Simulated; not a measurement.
# Se2Lu3, revPBE: a self-consistent calculation at fixed positions

Program: an electronic-structure code (development build), plane waves with its own PAW datasets. The system is an isolated atom, molecule or cluster in a periodic box.

## Input

Lengths are in Å, energies in eV and positions fractional. Keys for the starting density, mixing and convergence are left out.

```yaml
crystal:
  lattice:
    - [15.609872, 0.0, 0.0]
    - [0.0, 14.168197, 0.0]
    - [0.0, 0.0, 13.549459]
  atoms:
    - { symbol: Se, position: [0.439143218, 0.554481782, 0.5729646] }
    - { symbol: Lu, position: [0.509007346, 0.408386373, 0.547493282] }
    - { symbol: Lu, position: [0.370669199, 0.493640004, 0.4270354] }
    - { symbol: Lu, position: [0.538866128, 0.591613627, 0.44799639] }
    - { symbol: Se, position: [0.629330801, 0.454473237, 0.452191875] }
kpoints:
  mp_grid: { grid: [1, 1, 1], shift: [0.0, 0.0, 0.0] }
magnetization:
  spin_polarized: false
scf:
  occupations: { method: gaussian, width: 0.0625 }
  lower_state_search: "off"
hamiltonian:
  pseudopotentials: { kind: paw }
  xc: revpbe
total_charge: 1
basis:
  ecutwfc: 420
```

## Result

- Free energy: -55163.4895 eV per cell, -11032.6979 eV per atom (its zero depends on the PAW datasets)
- Energy extrapolated to zero smearing: -55163.4567 eV per cell
- Valence electrons: 106
- k-points at the start of the run: 1
- Spin: not polarised

Electrons near each atom are the smooth valence density's integral over a sphere (radii in Å: Se 1.40, Lu 1.40). The spheres may overlap, only waves up to 11 Å⁻¹ are summed, and the values aren't ionic charges.

| Atom | Electrons |
|---|---|
| Se 1 | 15.59 |
| Lu 2 | 23.28 |
| Lu 3 | 23.01 |
| Lu 4 | 23.25 |
| Se 5 | 15.31 |

Long-wave Fourier components of the smooth valence density, as its integral over the cell times exp(-iG·r), in electrons:

| h k l | d, Å | Re | Im |
|---|---|---|---|
| 1 0 0 | 15.610 | -89.9 | -4.73 |
| 0 1 0 | 14.168 | -94.7 | -0.17 |
| 0 0 1 | 13.550 | -96.6 | -9.06 |
| 1 1 0 | 10.491 | 81.7 | 5.00 |
| 1 -1 0 | 10.491 | 77.4 | 6.57 |
| 1 0 1 | 10.232 | 81.9 | 7.74 |
| 1 0 -1 | 10.232 | 82.3 | -1.44 |
| 0 1 1 | 9.792 | 90.0 | 9.52 |
| 0 1 -1 | 9.792 | 82.5 | -8.38 |
| 1 1 1 | 8.295 | -78.0 | -7.17 |
| 1 1 -1 | 8.295 | -70.9 | -0.54 |
| 1 -1 1 | 8.295 | -65.8 | -10.5 |
| 1 -1 -1 | 8.295 | -75.6 | 1.41 |
| 2 0 0 | 7.805 | 52.3 | 5.22 |

This state isn't known to be the ground state.
